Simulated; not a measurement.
# Sb2As2F10, r2SCAN: a self-consistent calculation at fixed positions

Program: an electronic-structure code (development build), plane waves with its own PAW datasets. The cell is a known structure type with other elements put in, at an estimated volume. It was generated, and needn't be a real material.

## Input

Lengths are in Å, energies in eV and positions fractional. Keys for the starting density, mixing and convergence are left out.

```yaml
crystal:
  lattice:
    - [3.578998, 4.233558, 0.0]
    - [3.578998, -4.233558, 0.0]
    - [3.244034, 0.0, -6.68081]
  atoms:
    - { symbol: Sb, position: [0.0, 0.0, 0.0] }
    - { symbol: Sb, position: [0.0, 0.0, 0.5] }
    - { symbol: As, position: [0.3348, 0.6652, 0.75] }
    - { symbol: As, position: [0.6652, 0.3348, 0.25] }
    - { symbol: F, position: [0.8635, 0.3133, 0.3746] }
    - { symbol: F, position: [0.6867, 0.1365, 0.1254] }
    - { symbol: F, position: [0.1365, 0.6867, 0.6254] }
    - { symbol: F, position: [0.3133, 0.8635, 0.8746] }
    - { symbol: F, position: [0.6288, 0.7408, 0.5988] }
    - { symbol: F, position: [0.2592, 0.3712, 0.9012] }
    - { symbol: F, position: [0.3712, 0.2592, 0.4012] }
    - { symbol: F, position: [0.7408, 0.6288, 0.0988] }
    - { symbol: F, position: [0.9105, 0.0895, 0.75] }
    - { symbol: F, position: [0.0895, 0.9105, 0.25] }
kpoints:
  mp_grid: { grid: [4, 4, 3], shift: [0.0, 0.0, 0.5] }
magnetization:
  spin_polarized: false
scf:
  occupations: { method: fermi_dirac }
  lower_state_search: "off"
hamiltonian:
  pseudopotentials: { kind: paw }
  xc: r2scan
basis:
  ecutwfc: 500
```

## Result

- Free energy: -30798.4844 eV per cell, -2199.8917 eV per atom (its zero depends on the PAW datasets)
- Energy extrapolated to zero smearing: -30798.3634 eV per cell
- Valence electrons: 130
- k-points at the start of the run: 17
- Spin: not polarised

Electrons near each atom are the smooth valence density's integral over a sphere (radii in Å: Sb 1.40, As 1.40, F 0.96). The spheres may overlap, only waves up to 11 Å⁻¹ are summed, and the values aren't ionic charges.

| Atom | Electrons |
|---|---|
| Sb 1 | 13.57 |
| Sb 2 | 13.57 |
| As 3 | 18.50 |
| As 4 | 18.50 |
| F 5 | 6.96 |
| F 6 | 6.96 |
| F 7 | 6.96 |
| F 8 | 6.96 |
| F 9 | 6.98 |
| F 10 | 6.98 |
| F 11 | 6.98 |
| F 12 | 6.98 |
| F 13 | 6.84 |
| F 14 | 6.84 |

Long-wave Fourier components of the smooth valence density, as its integral over the cell times exp(-iG·r), in electrons:

| h k l | d, Å | Re | Im |
|---|---|---|---|
| 0 1 0 | 5.125 | 16.0 | 0.00 |
| 1 0 0 | 5.125 | 16.0 | 0.00 |
| 0 1 1 | 4.990 | -28.9 | 0.00 |
| 1 0 1 | 4.990 | 28.9 | 0.00 |
| 1 -1 0 | 4.234 | 11.3 | 0.00 |
| 1 -1 1 | 3.576 | -33.2 | 0.00 |
| 1 -1 -1 | 3.576 | 33.2 | 0.00 |
| 0 1 -1 | 3.518 | 30.6 | 0.00 |
| 1 0 -1 | 3.518 | -30.6 | 0.00 |
| 0 1 2 | 3.389 | 38.0 | 0.00 |
| 1 0 2 | 3.389 | 38.0 | 0.00 |
| 0 0 2 | 3.340 | -6.03 | 0.00 |
| 1 1 0 | 3.220 | 45.2 | 0.00 |
| 1 1 2 | 3.088 | -13.7 | 0.00 |

This state isn't known to be the ground state.
